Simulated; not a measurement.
# Ag4Eu2Si4, PBE: a self-consistent calculation at fixed positions

Program: an electronic-structure code (development build), plane waves with its own PAW datasets. The cell matches entry 2310072 of the Crystallography Open Database, at 0.965 times its volume per atom.

## Input

Lengths are in Å, energies in eV and positions fractional. Keys for the starting density, mixing and convergence are left out.

```yaml
crystal:
  lattice:
    - [0.0, 0.0, 11.00726625]
    - [4.12031421, 0.0, 0.0]
    - [0.0, 4.12031421, 0.0]
  atoms:
    - { symbol: Ag, position: [0.25, 0.0, 0.5] }
    - { symbol: Ag, position: [0.75, 0.5, 0.0] }
    - { symbol: Ag, position: [0.25, 0.5, 0.0] }
    - { symbol: Ag, position: [0.75, 0.0, 0.5] }
    - { symbol: Eu, position: [0.0, 0.0, 0.0], spin: 7.0 }
    - { symbol: Eu, position: [0.5, 0.5, 0.5], spin: -7.0 }
    - { symbol: Si, position: [0.378, 0.0, 0.0] }
    - { symbol: Si, position: [0.878, 0.5, 0.5] }
    - { symbol: Si, position: [0.122, 0.5, 0.5] }
    - { symbol: Si, position: [0.622, 0.0, 0.0] }
kpoints:
  mp_grid: { grid: [2, 5, 5], shift: [0.0, 0.0, 0.0] }
magnetization:
  spin_polarized: true
scf:
  occupations: { method: fermi_dirac }
hamiltonian:
  pseudopotentials: { kind: paw }
  xc: pbe
basis:
  ecutwfc: 420
```

## Result

- Free energy: -50441.0250 eV per cell, -5044.1025 eV per atom (its zero depends on the PAW datasets)
- Energy extrapolated to zero smearing: -50440.8947 eV per cell
- Valence electrons: 126
- k-points at the start of the run: 12
- Spin: collinear
- Total spin moment of the cell: about 0.0 μB

Electrons near each atom are the smooth valence density's integral over a sphere (radii in Å: Ag 1.40, Eu 1.40, Si 1.40). The spheres may overlap, only waves up to 11 Å⁻¹ are summed, and the values aren't ionic charges. The spin moments are the program's own, from other spheres that don't overlap.

| Atom | Electrons | Spin moment, μB |
|---|---|---|
| Ag 1 | 18.39 | 0.00 |
| Ag 2 | 18.39 | 0.00 |
| Ag 3 | 18.39 | 0.00 |
| Ag 4 | 18.39 | 0.00 |
| Eu 5 | 14.79 | 6.65 |
| Eu 6 | 14.79 | -6.65 |
| Si 7 | 3.48 | 0.02 |
| Si 8 | 3.48 | -0.02 |
| Si 9 | 3.48 | -0.02 |
| Si 10 | 3.48 | 0.02 |

Long-wave Fourier components of the smooth valence density, as the integral over the cell of the density times exp(-iG·r), in electrons:

| h k l | d, Å | Re | Im |
|---|---|---|---|
| 2 0 0 | 5.504 | -38.1 | 0.00 |
| 1 0 1 | 3.859 | 18.0 | 0.00 |
| 1 0 -1 | 3.859 | 18.0 | 0.00 |
| 1 1 0 | 3.859 | 18.0 | 0.00 |
| 1 -1 0 | 3.859 | 18.0 | 0.00 |
| 0 1 1 | 2.913 | -26.7 | 0.00 |
| 0 1 -1 | 2.913 | -26.7 | 0.00 |
| 4 0 0 | 2.752 | 61.6 | 0.00 |
| 3 0 1 | 2.740 | 19.9 | 0.00 |
| 3 0 -1 | 2.740 | 19.9 | 0.00 |
| 3 1 0 | 2.740 | 19.9 | 0.00 |
| 3 -1 0 | 2.740 | 19.9 | 0.00 |
| 2 1 1 | 2.575 | 61.1 | 0.00 |
| 2 1 -1 | 2.575 | 61.1 | 0.00 |

This state isn't known to be the ground state.
